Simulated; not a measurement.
# Cr2Ce2S4O2, r2SCAN: a self-consistent calculation at fixed positions

Program: an electronic-structure code (development build), plane waves with its own PAW datasets. The cell is strained, with displaced atoms. It was generated, and needn't be a real material.

## Input

Lengths are in Å, energies in eV and positions fractional. Keys for the starting density, mixing and convergence are left out.

```yaml
crystal:
  lattice:
    - [-0.008042, 0.004489, 3.679576]
    - [-0.011855, -7.913092, -0.00966]
    - [5.728008, 0.017831, 1.827281]
  atoms:
    - { symbol: Cr, position: [0.505201, 0.505307, 0.991628] }
    - { symbol: Cr, position: [0.991183, 0.995043, 0.999698] }
    - { symbol: Ce, position: [0.274606, 0.791075, 0.466352] }
    - { symbol: Ce, position: [0.734226, 0.199415, 0.542115] }
    - { symbol: S, position: [0.53662, 0.815987, 0.924604] }
    - { symbol: S, position: [0.457326, 0.203136, 0.081635] }
    - { symbol: O, position: [0.845666, 0.940975, 0.323131] }
    - { symbol: O, position: [0.177598, 0.059163, 0.673263] }
    - { symbol: S, position: [0.872404, 0.526405, 0.270265] }
    - { symbol: S, position: [0.129937, 0.466126, 0.737348] }
kpoints:
  mp_grid: { grid: [5, 3, 3], shift: [0.5, 0.5, 0.0] }
magnetization:
  spin_polarized: false
scf:
  occupations: { method: fermi_dirac }
  lower_state_search: standard
hamiltonian:
  pseudopotentials: { kind: paw }
  xc: r2scan
basis:
  ecutwfc: 500
```

## Result

- Free energy: -24718.1944 eV per cell, -2471.8194 eV per atom (its zero depends on the PAW datasets)
- Energy extrapolated to zero smearing: -24717.8699 eV per cell
- Valence electrons: 88
- k-points at the start of the run: 23
- Spin: not polarised

Electrons near each atom are the smooth valence density's integral over a sphere (radii in Å: Cr 1.40, Ce 1.40, S 1.32, O 0.95). The spheres may overlap, only waves up to 11 Å⁻¹ are summed, and the values aren't ionic charges.

| Atom | Electrons |
|---|---|
| Cr 1 | 13.42 |
| Cr 2 | 13.84 |
| Ce 3 | 9.28 |
| Ce 4 | 9.31 |
| S 5 | 5.48 |
| S 6 | 5.41 |
| O 7 | 5.78 |
| O 8 | 5.79 |
| S 9 | 5.41 |
| S 10 | 5.46 |

Long-wave Fourier components of the smooth valence density, as the integral over the cell of the density times exp(-iG·r), in electrons:

| h k l | d, Å | Re | Im |
|---|---|---|---|
| 0 1 0 | 7.913 | 9.67 | 0.52 |
| 0 0 1 | 5.732 | 9.86 | 0.91 |
| 0 1 -1 | 4.651 | -9.94 | 0.68 |
| 0 1 1 | 4.633 | -0.49 | 0.24 |
| 0 2 0 | 3.957 | 19.5 | 0.29 |
| 1 0 0 | 3.508 | 1.64 | 0.43 |
| 1 0 1 | 3.499 | 1.91 | -0.01 |
| 0 2 -1 | 3.263 | 17.3 | 0.48 |
| 0 2 1 | 3.250 | 23.1 | 1.63 |
| 1 -1 0 | 3.208 | 13.0 | 0.30 |
| 1 1 0 | 3.206 | 21.9 | 0.18 |
| 1 -1 1 | 3.204 | 22.6 | -0.07 |
| 1 1 1 | 3.196 | 13.5 | 0.60 |
| 0 0 2 | 2.866 | 18.4 | 0.63 |

This state isn't known to be the ground state. Spin polarisation was switched off, and a magnetic state may lie much lower.
